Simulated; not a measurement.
# Hg8Cl4O4, PBE: a self-consistent calculation at fixed positions

Program: an electronic-structure code (development build), plane waves with its own PAW datasets. The cell is a crystal's, with a point defect. It was generated, and needn't be a real material.

## Input

Lengths are in Å, energies in eV and positions fractional. Keys for the starting density, mixing and convergence are left out.

```yaml
crystal:
  lattice:
    - [-0.00751, 5.800882, 0.004]
    - [2.074111, -2.899333, 5.516828]
    - [7.531119, -0.013498, -5.52595]
  atoms:
    - { symbol: Hg, position: [0.517907, 0.492293, 0.485612] }
    - { symbol: Hg, position: [0.987792, 0.483038, 0.988473] }
    - { symbol: Cl, position: [0.573164, 0.995722, 0.748446] }
    - { symbol: Hg, position: [0.416568, 0.98099, 0.229721] }
    - { symbol: Hg, position: [0.239145, 0.089037, 0.889832] }
    - { symbol: Hg, position: [0.137105, 0.89628, 0.614543] }
    - { symbol: Hg, position: [0.789737, 0.887945, 0.107163] }
    - { symbol: Hg, position: [0.887901, 0.124218, 0.392508] }
    - { symbol: O, position: [0.265494, 0.178509, 0.422726] }
    - { symbol: O, position: [0.093291, 0.863447, 0.060833] }
    - { symbol: O, position: [0.775332, 0.867058, 0.55804] }
    - { symbol: O, position: [0.911355, 0.139125, 0.929662] }
    - { symbol: Hg, position: [0.507092, 0.402491, 0.152528] }
    - { symbol: Cl, position: [0.081846, 0.565367, 0.343566] }
    - { symbol: Cl, position: [0.496878, 0.620204, 0.848739] }
    - { symbol: Cl, position: [0.884018, 0.395021, 0.643028] }
kpoints:
  mp_grid: { grid: [4, 3, 2], shift: [0.0, 0.5, 0.5] }
magnetization:
  spin_polarized: false
scf:
  occupations: { method: fermi_dirac }
  lower_state_search: "off"
hamiltonian:
  pseudopotentials: { kind: paw }
  xc: pbe
basis:
  ecutwfc: 420
```

## Result

- Free energy: -117085.7860 eV per cell, -7317.8616 eV per atom (its zero depends on the PAW datasets)
- Energy extrapolated to zero smearing: -117085.7811 eV per cell
- Valence electrons: 212
- k-points at the start of the run: 12
- Spin: not polarised

Electrons near each atom are the smooth valence density's integral over a sphere (radii in Å: Hg 1.40, Cl 1.28, O 0.95). The spheres may overlap, only waves up to 11 Å⁻¹ are summed, and the values aren't ionic charges.

| Atom | Electrons |
|---|---|
| Hg 1 | 18.83 |
| Hg 2 | 18.56 |
| Cl 3 | 6.16 |
| Hg 4 | 18.64 |
| Hg 5 | 18.74 |
| Hg 6 | 18.65 |
| Hg 7 | 18.94 |
| Hg 8 | 18.69 |
| O 9 | 5.71 |
| O 10 | 5.72 |
| O 11 | 5.53 |
| O 12 | 5.58 |
| Hg 13 | 18.60 |
| Cl 14 | 6.19 |
| Cl 15 | 6.17 |
| Cl 16 | 6.20 |

Long-wave Fourier components of the smooth valence density, as its integral over the cell times exp(-iG·r), in electrons:

| h k l | d, Å | Re | Im |
|---|---|---|---|
| 0 0 1 | 8.992 | 9.67 | -22.3 |
| 0 1 0 | 5.674 | 27.2 | -8.30 |
| 0 1 -1 | 5.520 | 6.74 | -0.14 |
| 1 -1 0 | 5.166 | 22.1 | -16.0 |
| 1 0 0 | 5.164 | 5.55 | -3.58 |
| 1 0 -1 | 4.743 | -6.55 | -19.9 |
| 1 -1 1 | 4.733 | -0.02 | -7.49 |
| 0 0 2 | 4.496 | 26.5 | -8.14 |
| 0 1 1 | 4.302 | -6.31 | 1.12 |
| 1 -1 -1 | 4.263 | -17.6 | -2.35 |
| 1 0 1 | 4.253 | 20.2 | 16.2 |
| 0 1 -2 | 4.106 | -58.1 | -1.19 |
| 1 0 -2 | 3.624 | 15.9 | -1.51 |
| 1 -1 2 | 3.614 | 0.18 | -0.92 |

This state isn't known to be the ground state.
